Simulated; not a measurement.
# TmCd4, a composed functional: a self-consistent calculation at fixed positions

Program: an electronic-structure code (development build), plane waves with its own PAW datasets. The cell is a crystal's, with a point defect. It was generated, and needn't be a real material.

## Input

Lengths are in Å, energies in eV and positions fractional. Keys for the starting density, mixing and convergence are left out.

```yaml
crystal:
  lattice:
    - [2.432571, 4.211469, -0.027136]
    - [-2.437735, 4.21445, -0.00819]
    - [-0.026501, -0.028528, 6.838462]
  atoms:
    - { symbol: Tm, position: [0.006482, 0.986548, 0.994352] }
    - { symbol: Cd, position: [0.323656, 0.324549, 0.214716] }
    - { symbol: Cd, position: [0.328162, 0.339069, 0.707707] }
    - { symbol: Cd, position: [0.664624, 0.664205, 0.287961] }
    - { symbol: Cd, position: [0.673165, 0.651871, 0.780098] }
kpoints:
  mp_grid: { grid: [4, 4, 3], shift: [0.5, 0.5, 0.0] }
magnetization:
  spin_polarized: false
scf:
  occupations: { method: fermi_dirac }
  lower_state_search: "off"
hamiltonian:
  pseudopotentials: { kind: paw }
  xc:
    exchange: { pbe: { weight: 1.0, kappa: 0.684, mu: 0.228 } }
    correlation: pbe
basis:
  ecutwfc: 420
```

## Result

- Free energy: -45951.4774 eV per cell, -9190.2955 eV per atom (its zero depends on the PAW datasets)
- Energy extrapolated to zero smearing: -45951.2598 eV per cell
- Valence electrons: 103
- k-points at the start of the run: 24
- Spin: not polarised

Electrons near each atom are the smooth valence density's integral over a sphere (radii in Å: Tm 1.40, Cd 1.40). The spheres may overlap, only waves up to 11 Å⁻¹ are summed, and the values aren't ionic charges.

| Atom | Electrons |
|---|---|
| Tm 1 | 20.83 |
| Cd 2 | 18.82 |
| Cd 3 | 18.73 |
| Cd 4 | 18.72 |
| Cd 5 | 18.83 |

Long-wave Fourier components of the smooth valence density, as its integral over the cell times exp(-iG·r), in electrons:

| h k l | d, Å | Re | Im |
|---|---|---|---|
| 0 0 1 | 6.838 | 19.2 | 0.74 |
| 0 1 0 | 4.219 | -15.0 | 0.51 |
| 1 0 0 | 4.214 | -12.0 | -1.26 |
| 1 1 0 | 4.213 | -14.1 | -0.81 |
| 1 0 -1 | 3.605 | 18.9 | -1.66 |
| 1 1 -1 | 3.600 | 18.1 | -1.81 |
| 0 1 1 | 3.595 | 17.5 | -0.40 |
| 0 1 -1 | 3.586 | 18.2 | 2.62 |
| 1 1 1 | 3.574 | 16.9 | 2.97 |
| 1 0 1 | 3.570 | 17.2 | 0.20 |
| 0 0 2 | 3.419 | -35.3 | -0.36 |
| 1 0 -2 | 2.669 | 54.7 | -2.17 |
| 1 1 -2 | 2.666 | 18.4 | -0.23 |
| 0 1 2 | 2.660 | 18.9 | 2.64 |

This state isn't known to be the ground state.
